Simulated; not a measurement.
# Rb2Cu6S4, LDA: a self-consistent calculation at fixed positions

Program: an electronic-structure code (development build), plane waves with its own PAW datasets. The cell is strained, with displaced atoms. It was generated, and needn't be a real material.

## Input

Lengths are in Å, energies in eV and positions fractional. Keys for the starting density, mixing and convergence are left out.

```yaml
crystal:
  lattice:
    - [-0.006343, 3.859902, -0.004593]
    - [7.2724, -1.941871, -0.001496]
    - [3.109628, 0.003931, -7.579149]
  atoms:
    - { symbol: Rb, position: [0.133003, 0.272274, 0.958882] }
    - { symbol: Rb, position: [0.874687, 0.731573, 0.042516] }
    - { symbol: Cu, position: [0.599146, 0.187173, 0.366707], spin: 1.0 }
    - { symbol: Cu, position: [0.413758, 0.814565, 0.631435], spin: 1.0 }
    - { symbol: Cu, position: [0.692274, 0.38077, 0.573386], spin: 1.0 }
    - { symbol: Cu, position: [0.321884, 0.628033, 0.428803], spin: 1.0 }
    - { symbol: Cu, position: [0.052824, 0.117664, 0.599548], spin: 1.0 }
    - { symbol: Cu, position: [0.945032, 0.876441, 0.402408], spin: 1.0 }
    - { symbol: S, position: [0.473151, 0.954048, 0.251531] }
    - { symbol: S, position: [0.529362, 0.051844, 0.748231] }
    - { symbol: S, position: [0.188009, 0.384822, 0.325824] }
    - { symbol: S, position: [0.81238, 0.616612, 0.67413] }
kpoints:
  mp_grid: { grid: [5, 3, 3], shift: [0.5, 0.5, 0.0] }
magnetization:
  spin_polarized: true
scf:
  occupations: { method: fermi_dirac }
hamiltonian:
  pseudopotentials: { kind: paw }
  xc: lda
basis:
  ecutwfc: 420
```

## Result

- Free energy: -49159.9808 eV per cell, -4096.6651 eV per atom (its zero depends on the PAW datasets)
- Energy extrapolated to zero smearing: -49159.9802 eV per cell
- Valence electrons: 156
- k-points at the start of the run: 23
- Spin: collinear, with every site's spin moment under 0.01 μB

Electrons near each atom are the smooth valence density's integral over a sphere (radii in Å: Rb 1.40, Cu 1.40, S 1.32). The spheres may overlap, only waves up to 11 Å⁻¹ are summed, and the values aren't ionic charges.

| Atom | Electrons |
|---|---|
| Rb 1 | 7.50 |
| Rb 2 | 7.50 |
| Cu 3 | 18.83 |
| Cu 4 | 18.83 |
| Cu 5 | 18.90 |
| Cu 6 | 18.89 |
| Cu 7 | 18.96 |
| Cu 8 | 19.01 |
| S 9 | 5.56 |
| S 10 | 5.54 |
| S 11 | 5.44 |
| S 12 | 5.49 |

Long-wave Fourier components of the smooth valence density, as its integral over the cell times exp(-iG·r), in electrons:

| h k l | d, Å | Re | Im |
|---|---|---|---|
| 0 0 1 | 7.577 | -76.5 | 0.19 |
| 0 1 0 | 6.724 | 14.7 | 0.98 |
| 0 1 1 | 6.374 | -4.21 | -1.33 |
| 0 1 -1 | 4.285 | -7.26 | -1.15 |
| 0 1 2 | 4.018 | -12.4 | 1.43 |
| 0 0 2 | 3.789 | 24.6 | -0.53 |
| 1 -1 0 | 3.714 | -6.89 | 0.64 |
| 1 0 0 | 3.706 | -6.13 | 1.70 |
| 0 2 1 | 3.626 | -0.07 | 1.52 |
| 1 0 1 | 3.479 | 11.5 | -1.20 |
| 1 -1 -1 | 3.479 | 12.4 | -1.21 |
| 0 2 0 | 3.362 | -22.3 | 0.29 |
| 1 -1 1 | 3.207 | 5.59 | -0.17 |
| 1 0 -1 | 3.197 | 7.68 | -1.54 |

This state isn't known to be the ground state.
